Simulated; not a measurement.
# GeAuAg, PBE: a self-consistent calculation at fixed positions

Program: an electronic-structure code (development build), plane waves with its own PAW datasets. The cell is a known structure type with other elements put in, then strained and with its atoms displaced. It was generated, and needn't be a real material.

## Input

Lengths are in Å, energies in eV and positions fractional. Keys for the starting density, mixing and convergence are left out.

```yaml
crystal:
  lattice:
    - [0.048473, 3.122072, 3.139337]
    - [3.177689, 0.010804, 3.177006]
    - [3.148542, 3.130594, 0.039951]
  atoms:
    - { symbol: Ge, position: [0.975237, 0.971808, 0.035074] }
    - { symbol: Au, position: [0.239558, 0.274522, 0.215383] }
    - { symbol: Ag, position: [0.428518, 0.494798, 0.588558] }
kpoints:
  mp_grid: { grid: [5, 5, 5], shift: [0.0, 0.5, 0.5] }
magnetization:
  spin_polarized: false
scf:
  occupations: { method: fermi_dirac }
  lower_state_search: "off"
hamiltonian:
  pseudopotentials: { kind: paw }
  xc: pbe
basis:
  ecutwfc: 420
```

## Result

- Free energy: -25033.3639 eV per cell, -8344.4546 eV per atom (its zero depends on the PAW datasets)
- Energy extrapolated to zero smearing: -25033.3445 eV per cell
- Valence electrons: 52
- k-points at the start of the run: 63
- Spin: not polarised

Electrons near each atom are the smooth valence density's integral over a sphere (radii in Å: Ge 1.40, Au 1.40, Ag 1.40). The spheres may overlap, only waves up to 11 Å⁻¹ are summed, and the values aren't ionic charges.

| Atom | Electrons |
|---|---|
| Ge 1 | 12.76 |
| Au 2 | 18.15 |
| Ag 3 | 18.32 |

Long-wave Fourier components of the smooth valence density, as its integral over the cell times exp(-iG·r), in electrons:

| h k l | d, Å | Re | Im |
|---|---|---|---|
| 1 1 1 | 3.655 | -5.41 | 15.7 |
| 0 1 0 | 3.638 | -5.88 | -12.0 |
| 0 0 1 | 3.594 | 1.20 | -7.90 |
| 1 0 0 | 3.581 | -1.45 | -17.8 |
| 0 1 1 | 3.138 | 8.97 | -7.73 |
| 1 1 0 | 3.138 | 8.73 | 10.3 |
| 1 0 1 | 3.121 | 11.1 | -5.42 |
| 1 2 1 | 2.247 | 25.7 | 1.64 |
| 1 1 2 | 2.220 | 23.3 | -3.68 |
| 2 1 1 | 2.213 | 24.5 | 7.15 |
| 0 1 -1 | 2.212 | 22.8 | 5.34 |
| 1 -1 0 | 2.206 | 24.5 | 5.46 |
| 1 0 -1 | 2.192 | 20.3 | 9.59 |
| 1 2 2 | 1.908 | 1.79 | -1.42 |

This state isn't known to be the ground state.
